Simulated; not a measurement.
# Os4Tb2, r2SCAN: a self-consistent calculation at fixed positions

Program: an electronic-structure code (development build), plane waves with its own PAW datasets. The cell is a known structure type with other elements put in, at an estimated volume. It was generated, and needn't be a real material.

## Input

Lengths are in Å, energies in eV and positions fractional. Keys for the starting density, mixing and convergence are left out.

```yaml
crystal:
  lattice:
    - [0.0, 3.871717, 3.871717]
    - [3.871717, 0.0, 3.871717]
    - [3.871717, 3.871717, 0.0]
  atoms:
    - { symbol: Os, position: [0.625, 0.625, 0.625], spin: 2.0 }
    - { symbol: Os, position: [0.125, 0.625, 0.625], spin: 2.0 }
    - { symbol: Os, position: [0.625, 0.625, 0.125], spin: 2.0 }
    - { symbol: Os, position: [0.625, 0.125, 0.625], spin: 2.0 }
    - { symbol: Tb, position: [0.0, 0.0, 0.0], spin: -6.0 }
    - { symbol: Tb, position: [0.25, 0.25, 0.25], spin: -6.0 }
kpoints:
  mp_grid: { grid: [4, 4, 4], shift: [0.0, 0.0, 0.0] }
magnetization:
  spin_polarized: true
scf:
  occupations: { method: gaussian, width: 0.0288 }
hamiltonian:
  pseudopotentials: { kind: paw }
  xc: r2scan
basis:
  ecutwfc: 500
```

## Result

- Free energy: -65505.6157 eV per cell, -10917.6026 eV per atom (its zero depends on the PAW datasets)
- Energy extrapolated to zero smearing: -65505.6139 eV per cell
- Valence electrons: 102
- k-points at the start of the run: 8
- Spin: collinear
- Total spin moment of the cell: about -10.6 μB

Electrons near each atom are the smooth valence density's integral over a sphere (radii in Å: Os 1.40, Tb 1.40). The spheres may overlap, only waves up to 11 Å⁻¹ are summed, and the values aren't ionic charges. The spin moments are the program's own, from other spheres that don't overlap.

| Atom | Electrons | Spin moment, μB |
|---|---|---|
| Os 1 | 14.82 | 0.45 |
| Os 2 | 14.82 | 0.45 |
| Os 3 | 14.82 | 0.45 |
| Os 4 | 14.82 | 0.45 |
| Tb 5 | 16.75 | -6.09 |
| Tb 6 | 16.75 | -6.09 |

Long-wave Fourier components of the smooth valence density, as the integral over the cell of the density times exp(-iG·r), in electrons:

| h k l | d, Å | Re | Im |
|---|---|---|---|
| 0 0 1 | 4.471 | -2.65 | 2.65 |
| 0 1 0 | 4.471 | -2.65 | 2.65 |
| 1 0 0 | 4.471 | -2.65 | 2.65 |
| 1 1 1 | 4.471 | -2.65 | -2.65 |
| 0 1 -1 | 2.738 | 21.1 | 0.00 |
| 1 0 -1 | 2.738 | 21.1 | 0.00 |
| 1 1 2 | 2.738 | 21.1 | 0.00 |
| 1 2 1 | 2.738 | 21.1 | 0.00 |
| 1 -1 0 | 2.738 | 21.1 | 0.00 |
| 2 1 1 | 2.738 | 21.1 | 0.00 |
| 0 1 2 | 2.335 | 18.5 | 18.5 |
| 0 2 1 | 2.335 | 18.5 | 18.5 |
| 1 0 2 | 2.335 | 18.5 | 18.5 |
| 1 1 -1 | 2.335 | 18.5 | -18.5 |

This state isn't known to be the ground state. An open f shell has many self-consistent states, and a run often ends in a higher one.
